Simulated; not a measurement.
# LiPt, r2SCAN: a self-consistent calculation at fixed positions

Program: an electronic-structure code (development build), plane waves with its own PAW datasets. The cell is a known structure type with other elements put in, at an estimated volume. It was generated, and needn't be a real material.

## Input

Lengths are in Å, energies in eV and positions fractional. Keys for the starting density, mixing and convergence are left out.

```yaml
crystal:
  lattice:
    - [0.0, 2.395367, 2.395367]
    - [2.395367, 0.0, 2.395367]
    - [2.395367, 2.395367, 0.0]
  atoms:
    - { symbol: Li, position: [0.0, 0.0, 0.0] }
    - { symbol: Pt, position: [0.5, 0.5, 0.5] }
kpoints:
  mp_grid: { grid: [6, 6, 6], shift: [0.0, 0.0, 0.0] }
magnetization:
  spin_polarized: false
scf:
  occupations: { method: gaussian, width: 0.0823 }
  lower_state_search: "off"
hamiltonian:
  pseudopotentials: { kind: paw }
  xc: r2scan
basis:
  ecutwfc: 500
```

## Result

- Free energy: -12741.6117 eV per cell, -6370.8058 eV per atom (its zero depends on the PAW datasets)
- Energy extrapolated to zero smearing: -12741.6084 eV per cell
- Valence electrons: 21
- k-points at the start of the run: 16
- Spin: not polarised

Electrons near each atom are the smooth valence density's integral over a sphere (radii in Å: Li 1.40, Pt 1.40). The spheres may overlap, only waves up to 11 Å⁻¹ are summed, and the values aren't ionic charges.

| Atom | Electrons |
|---|---|
| Li 1 | 3.78 |
| Pt 2 | 16.87 |

Long-wave Fourier components of the smooth valence density, as its integral over the cell times exp(-iG·r), in electrons:

| h k l | d, Å | Re | Im |
|---|---|---|---|
| 0 0 1 | 2.766 | -8.26 | 0.00 |
| 0 1 0 | 2.766 | -8.26 | 0.00 |
| 1 0 0 | 2.766 | -8.26 | 0.00 |
| 1 1 1 | 2.766 | -8.26 | 0.00 |
| 0 1 1 | 2.395 | 10.1 | 0.00 |
| 1 0 1 | 2.395 | 10.1 | 0.00 |
| 1 1 0 | 2.395 | 10.1 | 0.00 |
| 0 1 -1 | 1.694 | 5.95 | 0.00 |
| 1 0 -1 | 1.694 | 5.95 | 0.00 |
| 1 1 2 | 1.694 | 5.95 | 0.00 |
| 1 2 1 | 1.694 | 5.95 | 0.00 |
| 1 -1 0 | 1.694 | 5.95 | 0.00 |
| 2 1 1 | 1.694 | 5.95 | 0.00 |
| 0 1 2 | 1.444 | -1.81 | 0.00 |

This state isn't known to be the ground state.
